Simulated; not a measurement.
# P7In7, revPBE: a self-consistent calculation at fixed positions

Program: an electronic-structure code (development build), plane waves with its own PAW datasets. The cell is a slab in vacuum. It was generated, and needn't be a real material.

## Input

Lengths are in Å, energies in eV and positions fractional. Keys for the starting density, mixing and convergence are left out.

```yaml
crystal:
  lattice:
    - [4.249741, 0.0, 0.0]
    - [2.062904, -3.655349, 0.0]
    - [0.0, 0.0, 32.570768]
  atoms:
    - { symbol: P, position: [0.273476, 0.285758, 0.009869] }
    - { symbol: P, position: [0.602602, 0.651557, 0.123742] }
    - { symbol: P, position: [0.907335, 0.947493, 0.230151] }
    - { symbol: P, position: [0.253822, 0.2552, 0.335281] }
    - { symbol: P, position: [0.533263, 0.573105, 0.443123] }
    - { symbol: P, position: [0.902783, 0.901004, 0.547131] }
    - { symbol: P, position: [0.188223, 0.207238, 0.655395] }
    - { symbol: In, position: [0.300392, 0.272664, 0.099237] }
    - { symbol: In, position: [0.585181, 0.645694, 0.196307] }
    - { symbol: In, position: [0.939762, 0.909149, 0.31125] }
    - { symbol: In, position: [0.240905, 0.252237, 0.414867] }
    - { symbol: In, position: [0.571576, 0.544752, 0.519727] }
    - { symbol: In, position: [0.843235, 0.915123, 0.631055] }
    - { symbol: In, position: [0.170642, 0.196471, 0.738139] }
kpoints:
  mp_grid: { grid: [5, 5, 1], shift: [0.0, 0.0, 0.0] }
magnetization:
  spin_polarized: false
scf:
  occupations: { method: fermi_dirac }
  lower_state_search: "off"
hamiltonian:
  pseudopotentials: { kind: paw }
  xc: revpbe
basis:
  ecutwfc: 420
```

## Result

- Free energy: -44531.3999 eV per cell, -3180.8143 eV per atom (its zero depends on the PAW datasets)
- Energy extrapolated to zero smearing: -44531.3197 eV per cell
- Valence electrons: 126
- k-points at the start of the run: 13
- Spin: not polarised

Electrons near each atom are the smooth valence density's integral over a sphere (radii in Å: P 1.39, In 1.40). The spheres may overlap, only waves up to 11 Å⁻¹ are summed, and the values aren't ionic charges.

| Atom | Electrons |
|---|---|
| P 1 | 3.75 |
| P 2 | 4.67 |
| P 3 | 4.40 |
| P 4 | 4.54 |
| P 5 | 4.56 |
| P 6 | 4.45 |
| P 7 | 4.54 |
| In 8 | 11.46 |
| In 9 | 11.54 |
| In 10 | 11.50 |
| In 11 | 11.50 |
| In 12 | 11.52 |
| In 13 | 11.47 |
| In 14 | 11.27 |

Long-wave Fourier components of the smooth valence density, as its integral over the cell times exp(-iG·r), in electrons:

| h k l | d, Å | Re | Im |
|---|---|---|---|
| 0 0 1 | 32.571 | -29.3 | -23.5 |
| 0 0 2 | 16.285 | -6.30 | -24.0 |
| 0 0 3 | 10.857 | 2.18 | -11.8 |
| 0 0 4 | 8.143 | -2.41 | 2.74 |
| 0 0 5 | 6.514 | -6.26 | 5.40 |
| 0 0 6 | 5.428 | -2.17 | 2.76 |
| 0 0 7 | 4.653 | -6.13 | -3.71 |
| 0 0 8 | 4.071 | 3.35 | -1.73 |
| 1 0 0 | 3.701 | -0.20 | -8.47 |
| 1 0 1 | 3.677 | -4.06 | 1.96 |
| 1 0 -1 | 3.677 | -7.42 | -16.9 |
| 0 1 0 | 3.655 | 3.45 | -8.99 |
| 1 1 0 | 3.647 | -11.8 | -2.03 |
| 0 1 1 | 3.632 | 4.15 | 2.84 |

This state isn't known to be the ground state.
